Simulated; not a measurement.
# IrF6N, PBE: a self-consistent calculation at fixed positions

Program: an electronic-structure code (development build), plane waves with its own PAW datasets. The cell is a known structure type with other elements put in, then strained and with its atoms displaced. It was generated, and needn't be a real material.

## Input

Lengths are in Å, energies in eV and positions fractional. Keys for the starting density, mixing and convergence are left out.

```yaml
crystal:
  lattice:
    - [3.451722, 1.970031, 2.228675]
    - [-3.507669, 2.044612, 2.248308]
    - [0.036616, -3.928072, 2.162354]
  atoms:
    - { symbol: Ir, position: [0.984573, 0.02611, 0.972021] }
    - { symbol: F, position: [0.225229, 0.291154, 0.943901] }
    - { symbol: F, position: [0.915399, 0.208301, 0.336292] }
    - { symbol: F, position: [0.345813, 0.902074, 0.236318] }
    - { symbol: F, position: [0.768366, 0.672854, 0.038199] }
    - { symbol: F, position: [0.031904, 0.710741, 0.673315] }
    - { symbol: F, position: [0.656685, 0.03947, 0.733683] }
    - { symbol: "N", position: [0.478285, 0.500591, 0.454266] }
kpoints:
  mp_grid: { grid: [4, 4, 4], shift: [0.5, 0.5, 0.0] }
magnetization:
  spin_polarized: false
scf:
  occupations: { method: fermi_dirac }
  lower_state_search: "off"
hamiltonian:
  pseudopotentials: { kind: paw }
  xc: pbe
basis:
  ecutwfc: 420
```

## Result

- Free energy: -17151.4309 eV per cell, -2143.9289 eV per atom (its zero depends on the PAW datasets)
- Energy extrapolated to zero smearing: -17151.2839 eV per cell
- Valence electrons: 64
- k-points at the start of the run: 32
- Spin: not polarised

Electrons near each atom are the smooth valence density's integral over a sphere (radii in Å: Ir 1.40, F 0.96, N 1.02). The spheres may overlap, only waves up to 11 Å⁻¹ are summed, and the values aren't ionic charges.

| Atom | Electrons |
|---|---|
| Ir 1 | 18.50 |
| F 2 | 7.07 |
| F 3 | 6.73 |
| F 4 | 6.60 |
| F 5 | 6.71 |
| F 6 | 6.69 |
| F 7 | 6.80 |
| N 8 | 3.96 |

Long-wave Fourier components of the smooth valence density, as its integral over the cell times exp(-iG·r), in electrons:

| h k l | d, Å | Re | Im |
|---|---|---|---|
| 0 1 0 | 4.515 | 15.3 | -0.24 |
| 1 0 0 | 4.448 | 14.8 | 2.74 |
| 0 0 1 | 4.368 | 14.1 | 1.79 |
| 1 -1 0 | 3.479 | 10.1 | 4.45 |
| 0 1 -1 | 3.471 | 11.1 | -2.47 |
| 1 0 -1 | 3.407 | 13.0 | -3.89 |
| 1 1 0 | 2.929 | 4.05 | -0.35 |
| 1 0 1 | 2.889 | 5.80 | 3.20 |
| 0 1 1 | 2.888 | 6.45 | -0.04 |
| 1 -1 1 | 2.738 | 17.2 | 1.61 |
| 1 1 -1 | 2.735 | 12.9 | 1.18 |
| 1 -1 -1 | 2.705 | 14.2 | -1.45 |
| 0 2 0 | 2.258 | 0.07 | -6.05 |
| 2 0 0 | 2.224 | 3.21 | 3.73 |

This state isn't known to be the ground state.
